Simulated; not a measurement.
# Cu3NbS4, PBE0: a self-consistent calculation at fixed positions

Program: an electronic-structure code (development build), plane waves with its own PAW datasets. The cell is strained, with displaced atoms. It was generated, and needn't be a real material.

## Input

Lengths are in Å, energies in eV and positions fractional. Keys for the starting density, mixing and convergence are left out.

```yaml
crystal:
  lattice:
    - [5.451934, -0.01275, 0.023222]
    - [-0.01275, 5.546158, -0.012104]
    - [0.023222, -0.012104, 5.571573]
  atoms:
    - { symbol: Cu, position: [0.495787, 0.000383, 0.998231] }
    - { symbol: Cu, position: [0.991162, 0.507034, 0.990505] }
    - { symbol: Cu, position: [0.995758, 0.001322, 0.498903] }
    - { symbol: Nb, position: [0.998811, 0.004661, 0.992471] }
    - { symbol: S, position: [0.240887, 0.257319, 0.248182] }
    - { symbol: S, position: [0.242688, 0.755706, 0.772593] }
    - { symbol: S, position: [0.764464, 0.749695, 0.233222] }
    - { symbol: S, position: [0.769665, 0.245851, 0.783765] }
kpoints:
  mp_grid: { grid: [2, 2, 2], shift: [0, 0, 0] }
magnetization:
  spin_polarized: false
scf:
  occupations: { method: fermi_dirac }
hamiltonian:
  pseudopotentials: { kind: paw }
  xc: pbe0
basis:
  ecutwfc: 420
```

## Result

The hybrid ran on the mesh above. Its free energy and density were then corrected to a 4×3×3 mesh, by adding the change that a PBE run showed between the two meshes.

- Free energy: -28043.1493 eV per cell, -3505.3937 eV per atom (its zero depends on the PAW datasets)
- Valence electrons: 94
- k-points at the start of the run: 8
- Spin: not polarised

Electrons near each atom are the smooth valence density's integral over a sphere (radii in Å: Cu 1.40, Nb 1.40, S 1.32). The spheres may overlap, only waves up to 11 Å⁻¹ are summed, and the values aren't ionic charges.

| Atom | Electrons |
|---|---|
| Cu 1 | 18.75 |
| Cu 2 | 18.96 |
| Cu 3 | 18.62 |
| Nb 4 | 11.81 |
| S 5 | 5.38 |
| S 6 | 5.52 |
| S 7 | 5.47 |
| S 8 | 5.65 |

Long-wave Fourier components of the smooth valence density, as the integral over the cell of the density times exp(-iG·r), in electrons:

| h k l | d, Å | Re | Im |
|---|---|---|---|
| 0 0 1 | 5.571 | 30.0 | 1.42 |
| 0 1 0 | 5.546 | 27.8 | 0.28 |
| 1 0 0 | 5.452 | 29.1 | 0.97 |
| 0 1 -1 | 3.939 | -7.34 | 0.72 |
| 0 1 1 | 3.922 | -7.54 | 0.58 |
| 1 0 1 | 3.913 | -7.41 | 1.85 |
| 1 -1 0 | 3.897 | -7.43 | -0.90 |
| 1 0 -1 | 3.880 | -7.40 | -0.45 |
| 1 1 0 | 3.879 | -7.53 | -0.50 |
| 1 -1 1 | 3.207 | -38.5 | -14.4 |
| 1 1 1 | 3.188 | -36.6 | 9.62 |
| 1 -1 -1 | 3.180 | -38.2 | 9.99 |
| 1 1 -1 | 3.179 | -37.5 | -11.5 |
| 0 0 2 | 2.786 | 39.7 | 3.84 |

This state isn't known to be the ground state.
